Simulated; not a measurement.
# NiO2Ag2, r2SCAN0: a self-consistent calculation at fixed positions

Program: an electronic-structure code (development build), plane waves with its own PAW datasets. The cell is strained, with displaced atoms. It was generated, and needn't be a real material.

## Input

Lengths are in Å, energies in eV and positions fractional. Keys for the starting density, mixing and convergence are left out.

```yaml
crystal:
  lattice:
    - [-0.029526, 3.002901, -0.062966]
    - [2.609763, -1.527021, 0.01967]
    - [-0.842177, 1.683446, -8.24678]
  atoms:
    - { symbol: Ni, position: [0.985637, 0.00666, 0.009173], spin: 2.0 }
    - { symbol: O, position: [0.364022, 0.634493, 0.872391] }
    - { symbol: O, position: [0.58849, 0.336549, 0.13393] }
    - { symbol: Ag, position: [0.810533, 0.227825, 0.634275] }
    - { symbol: Ag, position: [0.198266, 0.776621, 0.358986] }
kpoints:
  mp_grid: { grid: [4, 4, 1], shift: [0, 0, 0] }
magnetization:
  spin_polarized: true
scf:
  occupations: { method: fermi_dirac }
hamiltonian:
  pseudopotentials: { kind: paw }
  xc: r2scan0
basis:
  ecutwfc: 500
```

## Result

The hybrid ran on the mesh above. Its free energy and density were then corrected to a 7×7×3 mesh, by adding the change that an r2SCAN run showed between the two meshes.

- Free energy: -22183.3679 eV per cell, -4436.6736 eV per atom (its zero depends on the PAW datasets)
- Valence electrons: 68
- k-points at the start of the run: 10
- Spin: collinear
- Total spin moment of the cell: about 1.0 μB

Electrons near each atom are the smooth valence density's integral over a sphere (radii in Å: Ni 1.38, O 0.95, Ag 1.40). The spheres may overlap, only waves up to 11 Å⁻¹ are summed, and the values aren't ionic charges. The spin moments are the program's own, from other spheres that don't overlap.

| Atom | Electrons | Spin moment, μB |
|---|---|---|
| Ni 1 | 17.78 | 1.44 |
| O 2 | 5.59 | -0.31 |
| O 3 | 5.66 | -0.13 |
| Ag 4 | 17.97 | 0.00 |
| Ag 5 | 17.98 | 0.00 |

Long-wave Fourier components of the smooth valence density, as the integral over the cell of the density times exp(-iG·r), in electrons:

| h k l | d, Å | Re | Im |
|---|---|---|---|
| 0 0 1 | 8.213 | 1.86 | -1.64 |
| 0 0 2 | 4.107 | 9.61 | -1.91 |
| 0 0 3 | 2.738 | 26.1 | -0.56 |
| 1 -1 1 | 2.614 | 10.7 | 0.70 |
| 0 1 0 | 2.583 | 11.1 | -1.00 |
| 1 0 0 | 2.550 | 14.0 | 0.03 |
| 1 -1 0 | 2.546 | -7.69 | 1.82 |
| 1 0 1 | 2.542 | -8.79 | 0.52 |
| 0 1 -1 | 2.534 | -5.00 | 1.00 |
| 1 -1 2 | 2.439 | 17.6 | 0.44 |
| 0 1 1 | 2.400 | 18.0 | -1.62 |
| 1 0 -1 | 2.342 | 14.4 | 0.03 |
| 1 0 2 | 2.322 | 34.3 | 0.54 |
| 0 1 -2 | 2.287 | 36.3 | 0.54 |

This state isn't known to be the ground state. The atoms' spin moments are those before the correction to the finer mesh.
